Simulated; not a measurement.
# Tl2Li2Al2Pt6, a composed functional: a self-consistent calculation at fixed positions

Program: an electronic-structure code (development build), plane waves with its own PAW datasets. The cell is a stack of two films. It was generated, and needn't be a real material.

## Input

Lengths are in Å, energies in eV and positions fractional. Keys for the starting density, mixing and convergence are left out.

```yaml
crystal:
  lattice:
    - [3.656851, 0.004236, 0.00407]
    - [-0.004236, -3.666969, 0.005148]
    - [0.016645, -0.021052, 14.924008]
  atoms:
    - { symbol: Tl, position: [0.651207, 0.879247, 0.05415] }
    - { symbol: Tl, position: [0.647623, 0.884769, 0.250007] }
    - { symbol: Li, position: [0.15899, 0.383645, 0.140496] }
    - { symbol: Li, position: [0.134881, 0.437525, 0.356037] }
    - { symbol: Al, position: [0.100469, 0.026345, 0.628546] }
    - { symbol: Al, position: [0.106313, 0.022491, 0.921939] }
    - { symbol: Pt, position: [0.111932, 0.507867, 0.489009] }
    - { symbol: Pt, position: [0.07479, 0.512448, 0.773303] }
    - { symbol: Pt, position: [0.643205, 0.502486, 0.61601] }
    - { symbol: Pt, position: [0.557147, 0.546137, 0.903726] }
    - { symbol: Pt, position: [0.630357, 0.989677, 0.472541] }
    - { symbol: Pt, position: [0.606711, 0.992395, 0.763868] }
kpoints:
  mp_grid: { grid: [5, 5, 2], shift: [0.5, 0.5, 0.0] }
magnetization:
  spin_polarized: false
scf:
  occupations: { method: fermi_dirac }
  lower_state_search: "off"
hamiltonian:
  pseudopotentials: { kind: paw }
  xc: { exchange: r2scan, correlation: pbe }
basis:
  ecutwfc: 500
```

## Result

- Free energy: -99615.8582 eV per cell, -8301.3215 eV per atom (its zero depends on the PAW datasets)
- Energy extrapolated to zero smearing: -99615.7690 eV per cell
- Valence electrons: 146
- k-points at the start of the run: 26
- Spin: not polarised

Electrons near each atom are the smooth valence density's integral over a sphere (radii in Å: Tl 1.40, Li 1.40, Al 1.40, Pt 1.40). The spheres may overlap, only waves up to 11 Å⁻¹ are summed, and the values aren't ionic charges.

| Atom | Electrons |
|---|---|
| Tl 1 | 11.52 |
| Tl 2 | 11.29 |
| Li 3 | 2.63 |
| Li 4 | 3.56 |
| Al 5 | 2.39 |
| Al 6 | 2.34 |
| Pt 7 | 17.41 |
| Pt 8 | 17.36 |
| Pt 9 | 17.30 |
| Pt 10 | 17.34 |
| Pt 11 | 17.13 |
| Pt 12 | 17.34 |

Long-wave Fourier components of the smooth valence density, as its integral over the cell times exp(-iG·r), in electrons:

| h k l | d, Å | Re | Im |
|---|---|---|---|
| 0 0 1 | 14.924 | -17.0 | 34.5 |
| 0 0 2 | 7.462 | 5.00 | 6.91 |
| 0 0 3 | 4.975 | -25.8 | -9.65 |
| 0 0 4 | 3.731 | 28.0 | -1.42 |
| 0 1 0 | 3.667 | -14.2 | 15.7 |
| 1 0 0 | 3.657 | -23.3 | 26.7 |
| 0 1 1 | 3.563 | 7.15 | -14.2 |
| 0 1 -1 | 3.559 | 2.60 | 27.3 |
| 1 0 1 | 3.554 | -12.0 | -3.16 |
| 1 0 -1 | 3.550 | -5.41 | 5.50 |
| 0 1 2 | 3.295 | -7.69 | -1.38 |
| 0 1 -2 | 3.287 | -5.69 | 2.33 |
| 1 0 2 | 3.287 | 4.01 | -0.12 |
| 1 0 -2 | 3.281 | -11.0 | 0.28 |

This state isn't known to be the ground state.
